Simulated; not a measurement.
# IrY, RPBE with spin-orbit coupling: a self-consistent calculation at fixed positions

Program: an electronic-structure code (development build), plane waves with its own PAW datasets. The cell is strained, with displaced atoms. It was generated, and needn't be a real material.

## Input

Lengths are in Å, energies in eV and positions fractional. Keys for the starting density, mixing and convergence are left out.

```yaml
crystal:
  lattice:
    - [3.389608, 0.029037, -0.011506]
    - [0.029037, 3.407845, -0.005]
    - [-0.011506, -0.005, 3.442199]
  atoms:
    - { symbol: Ir, position: [0.011288, 0.987703, 0.966497], spin: 1, spin_axis: [-0.00334, -0.00145, 0.99999] }
    - { symbol: "Y", position: [0.513633, 0.48318, 0.513327] }
kpoints:
  mp_grid: { grid: [5, 5, 5], shift: [0.0, 0.0, 0.0] }
magnetization:
  noncollinear: true
  spin_orbit: true
scf:
  occupations: { method: fermi_dirac }
hamiltonian:
  pseudopotentials: { kind: paw_fr }
  xc: rpbe
basis:
  ecutwfc: 420
```

## Result

- Free energy: -15838.3306 eV per cell, -7919.1653 eV per atom (its zero depends on the PAW datasets)
- Energy extrapolated to zero smearing: -15838.3301 eV per cell
- Valence electrons: 28
- k-points at the start of the run: 125
- Spin: spinor wavefunctions, with every site's spin moment under 0.01 μB

Electrons near each atom are the smooth valence density's integral over a sphere (radii in Å: Ir 1.40, Y 1.40). The spheres may overlap, only waves up to 11 Å⁻¹ are summed, and the values aren't ionic charges.

| Atom | Electrons |
|---|---|
| Ir 1 | 15.93 |
| Y 2 | 9.08 |

Long-wave Fourier components of the smooth valence density, as its integral over the cell times exp(-iG·r), in electrons:

| h k l | d, Å | Re | Im |
|---|---|---|---|
| 0 0 1 | 3.442 | 4.95 | 2.91 |
| 0 1 0 | 3.408 | 5.15 | 0.22 |
| 1 0 0 | 3.389 | 5.13 | -0.27 |
| 0 1 -1 | 2.425 | 11.5 | -0.29 |
| 1 1 0 | 2.424 | 11.7 | 0.13 |
| 1 0 -1 | 2.423 | 11.4 | -2.16 |
| 0 1 1 | 2.418 | 11.3 | 2.28 |
| 1 0 1 | 2.407 | 11.4 | 0.42 |
| 1 -1 0 | 2.383 | 11.2 | -1.84 |
| 1 1 -1 | 1.988 | 2.61 | -1.41 |
| 1 1 1 | 1.975 | 2.56 | 1.35 |
| 1 -1 -1 | 1.962 | 2.32 | -1.59 |
| 1 -1 1 | 1.957 | 2.73 | 1.07 |
| 0 0 2 | 1.721 | 5.69 | 1.37 |

This state isn't known to be the ground state.
